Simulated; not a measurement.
# MnS, HSE06: a self-consistent calculation at fixed positions

Program: an electronic-structure code (development build), plane waves with its own PAW datasets. The cell is a known structure type with other elements put in, then strained and with its atoms displaced. It was generated, and needn't be a real material.

## Input

Lengths are in Å, energies in eV and positions fractional. Keys for the starting density, mixing and convergence are left out.

```yaml
crystal:
  lattice:
    - [0.069637, 2.621814, 2.673981]
    - [2.679339, 0.090004, 2.653614]
    - [2.688675, 2.610783, 0.080669]
  atoms:
    - { symbol: Mn, position: [0.021227, 0.960845, 0.005516], spin: 4.5 }
    - { symbol: S, position: [0.474596, 0.508643, 0.509263] }
kpoints:
  mp_grid: { grid: [6, 6, 6], shift: [0, 0, 0] }
magnetization:
  spin_polarized: true
scf:
  occupations: { method: fermi_dirac }
hamiltonian:
  pseudopotentials: { kind: paw }
  xc: hse06
basis:
  ecutwfc: 420
```

## Result

- Free energy: -4802.7698 eV per cell, -2401.3849 eV per atom (its zero depends on the PAW datasets)
- Energy extrapolated to zero smearing: -4802.7697 eV per cell
- Valence electrons: 21
- k-points at the start of the run: 112
- Spin: collinear
- Total spin moment of the cell: about 5.0 μB

Electrons near each atom are the smooth valence density's integral over a sphere (radii in Å: Mn 1.40, S 1.32). The spheres may overlap, only waves up to 11 Å⁻¹ are summed, and the values aren't ionic charges. The spin moments are the program's own, from other spheres that don't overlap.

| Atom | Electrons | Spin moment, μB |
|---|---|---|
| Mn 1 | 13.89 | 4.43 |
| S 2 | 5.49 | 0.14 |

Long-wave Fourier components of the smooth valence density, as its integral over the cell times exp(-iG·r), in electrons:

| h k l | d, Å | Re | Im |
|---|---|---|---|
| 1 1 1 | 3.111 | 7.61 | 0.69 |
| 1 0 0 | 3.004 | 7.56 | -1.83 |
| 0 0 1 | 2.986 | 7.61 | -0.20 |
| 0 1 0 | 2.970 | 7.30 | 2.67 |
| 0 1 1 | 2.648 | 11.4 | 1.77 |
| 1 1 0 | 2.622 | 11.4 | 1.28 |
| 1 0 1 | 2.569 | 11.1 | -1.37 |
| 1 2 1 | 1.884 | 7.33 | 2.27 |
| 1 1 2 | 1.872 | 7.61 | 0.30 |
| 2 1 1 | 1.871 | 7.60 | -0.28 |
| 1 0 -1 | 1.843 | 7.42 | -0.59 |
| 1 -1 0 | 1.817 | 6.80 | -2.45 |
| 0 1 -1 | 1.801 | 6.93 | 1.88 |
| 1 2 2 | 1.620 | 5.64 | 1.69 |

This state isn't known to be the ground state.
